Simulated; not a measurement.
# Cs3Mn3Au3, PBE with spin-orbit coupling: a self-consistent calculation at fixed positions

Program: an electronic-structure code (development build), plane waves with its own PAW datasets. The cell is a known structure type with other elements put in, then strained and with its atoms displaced. It was generated, and needn't be a real material.

## Input

Lengths are in Å, energies in eV and positions fractional. Keys for the starting density, mixing and convergence are left out.

```yaml
crystal:
  lattice:
    - [8.213423, 0.015185, -0.026206]
    - [-4.093561, 7.090219, 0.086968]
    - [-0.014299, 0.046539, 4.416431]
  atoms:
    - { symbol: Cs, position: [0.588802, 0.006893, 0.003121] }
    - { symbol: Cs, position: [0.408594, 0.412493, 0.994641] }
    - { symbol: Cs, position: [0.00233, 0.579881, 0.997162] }
    - { symbol: Mn, position: [0.23552, 0.995096, 0.514121] }
    - { symbol: Mn, position: [0.768334, 0.763585, 0.516577] }
    - { symbol: Mn, position: [0.995517, 0.241231, 0.510883] }
    - { symbol: Au, position: [0.333654, 0.669989, 0.516534] }
    - { symbol: Au, position: [0.67256, 0.337491, 0.500083] }
    - { symbol: Au, position: [0.994536, 0.993114, 0.002756] }
kpoints:
  mp_grid: { grid: [3, 3, 4], shift: [0.0, 0.0, 0.0] }
magnetization:
  noncollinear: true
  spin_orbit: true
scf:
  occupations: { method: fermi_dirac }
hamiltonian:
  pseudopotentials: { kind: paw_fr }
  xc: pbe
basis:
  ecutwfc: 420
```

## Result

- Free energy: -68269.9105 eV per cell, -7585.5456 eV per atom (its zero depends on the PAW datasets)
- Energy extrapolated to zero smearing: -68269.3272 eV per cell
- Valence electrons: 129
- k-points at the start of the run: 19
- Spin: spinor wavefunctions, with every site's spin moment under 0.01 μB

Electrons near each atom are the smooth valence density's integral over a sphere (radii in Å: Cs 1.40, Mn 1.40, Au 1.40). The spheres may overlap, only waves up to 11 Å⁻¹ are summed, and the values aren't ionic charges.

| Atom | Electrons |
|---|---|
| Cs 1 | 6.72 |
| Cs 2 | 6.72 |
| Cs 3 | 6.72 |
| Mn 4 | 13.85 |
| Mn 5 | 13.86 |
| Mn 6 | 13.86 |
| Au 7 | 17.78 |
| Au 8 | 17.78 |
| Au 9 | 17.71 |

Long-wave Fourier components of the smooth valence density, as its integral over the cell times exp(-iG·r), in electrons:

| h k l | d, Å | Re | Im |
|---|---|---|---|
| 1 0 0 | 7.121 | 12.4 | 1.08 |
| 1 -1 0 | 7.097 | 9.26 | -0.27 |
| 0 1 0 | 7.097 | 10.5 | 0.95 |
| 0 0 1 | 4.416 | -36.6 | 4.72 |
| 2 -1 0 | 4.107 | 27.5 | 12.9 |
| 1 1 0 | 4.106 | 28.2 | -12.2 |
| 1 -2 0 | 4.093 | 26.8 | -14.4 |
| 0 1 1 | 3.785 | 9.70 | -0.36 |
| 1 -1 -1 | 3.777 | 13.1 | 0.06 |
| 1 0 1 | 3.761 | 11.4 | -0.16 |
| 1 0 -1 | 3.744 | 9.03 | -0.35 |
| 1 -1 1 | 3.722 | 11.2 | 0.97 |
| 0 1 -1 | 3.714 | 12.9 | -0.30 |
| 2 0 0 | 3.560 | -4.35 | 2.59 |

A later search on this cell and these settings reached a state 876 meV per atom lower, so the state above isn't the ground state.
